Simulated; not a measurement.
# Pb2Cl4Cu2S2, a composed functional: a self-consistent calculation at fixed positions

Program: an electronic-structure code (development build), plane waves with its own PAW datasets. The cell is a known structure type with other elements put in, at an estimated volume. It was generated, and needn't be a real material.

## Input

Lengths are in Å, energies in eV and positions fractional. Keys for the starting density, mixing and convergence are left out.

```yaml
crystal:
  lattice:
    - [3.980123, 0.0, 0.0]
    - [1.990061, -6.410915, 0.0]
    - [0.0, 0.0, -8.621092]
  atoms:
    - { symbol: Pb, position: [0.2997, 0.4006, 0.75] }
    - { symbol: Pb, position: [0.7003, 0.5994, 0.25] }
    - { symbol: Cl, position: [0.35239, 0.29522, 0.43825] }
    - { symbol: Cl, position: [0.64761, 0.70478, 0.93825] }
    - { symbol: Cl, position: [0.64761, 0.70478, 0.56175] }
    - { symbol: Cl, position: [0.35239, 0.29522, 0.06175] }
    - { symbol: Cu, position: [0.0, 0.0, 0.5] }
    - { symbol: Cu, position: [0.0, 0.0, 0.0] }
    - { symbol: S, position: [0.93727, 0.12546, 0.75] }
    - { symbol: S, position: [0.06273, 0.87454, 0.25] }
kpoints:
  mp_grid: { grid: [5, 3, 2], shift: [0.5, 0.5, 0.0] }
magnetization:
  spin_polarized: false
scf:
  occupations: { method: fermi_dirac }
  lower_state_search: "off"
hamiltonian:
  pseudopotentials: { kind: paw }
  xc: { exchange: r2scan, correlation: pbesol }
basis:
  ecutwfc: 500
```

## Result

- Free energy: -43313.3591 eV per cell, -4331.3359 eV per atom (its zero depends on the PAW datasets)
- Energy extrapolated to zero smearing: -43313.2413 eV per cell
- Valence electrons: 106
- k-points at the start of the run: 16
- Spin: not polarised

Electrons near each atom are the smooth valence density's integral over a sphere (radii in Å: Pb 1.40, Cl 1.28, Cu 1.40, S 1.32). The spheres may overlap, only waves up to 11 Å⁻¹ are summed, and the values aren't ionic charges.

| Atom | Electrons |
|---|---|
| Pb 1 | 11.87 |
| Pb 2 | 11.87 |
| Cl 3 | 6.22 |
| Cl 4 | 6.22 |
| Cl 5 | 6.22 |
| Cl 6 | 6.22 |
| Cu 7 | 18.22 |
| Cu 8 | 18.22 |
| S 9 | 5.42 |
| S 10 | 5.42 |

Long-wave Fourier components of the smooth valence density, as its integral over the cell times exp(-iG·r), in electrons:

| h k l | d, Å | Re | Im |
|---|---|---|---|
| 0 1 0 | 6.411 | 16.5 | 0.00 |
| 0 1 1 | 5.144 | 11.0 | 0.00 |
| 0 1 -1 | 5.144 | -11.0 | 0.00 |
| 0 0 2 | 4.311 | 19.3 | 0.00 |
| 1 0 0 | 3.801 | 21.7 | 0.00 |
| 1 1 0 | 3.801 | 21.7 | 0.00 |
| 0 1 2 | 3.577 | 36.8 | 0.00 |
| 0 1 -2 | 3.577 | 36.8 | 0.00 |
| 1 0 1 | 3.478 | 8.59 | 0.00 |
| 1 0 -1 | 3.478 | -8.59 | 0.00 |
| 1 1 1 | 3.478 | -8.59 | 0.00 |
| 1 1 -1 | 3.478 | 8.59 | 0.00 |
| 0 2 0 | 3.205 | 21.9 | 0.00 |
| 0 2 1 | 3.005 | -6.00 | 0.00 |

This state isn't known to be the ground state.
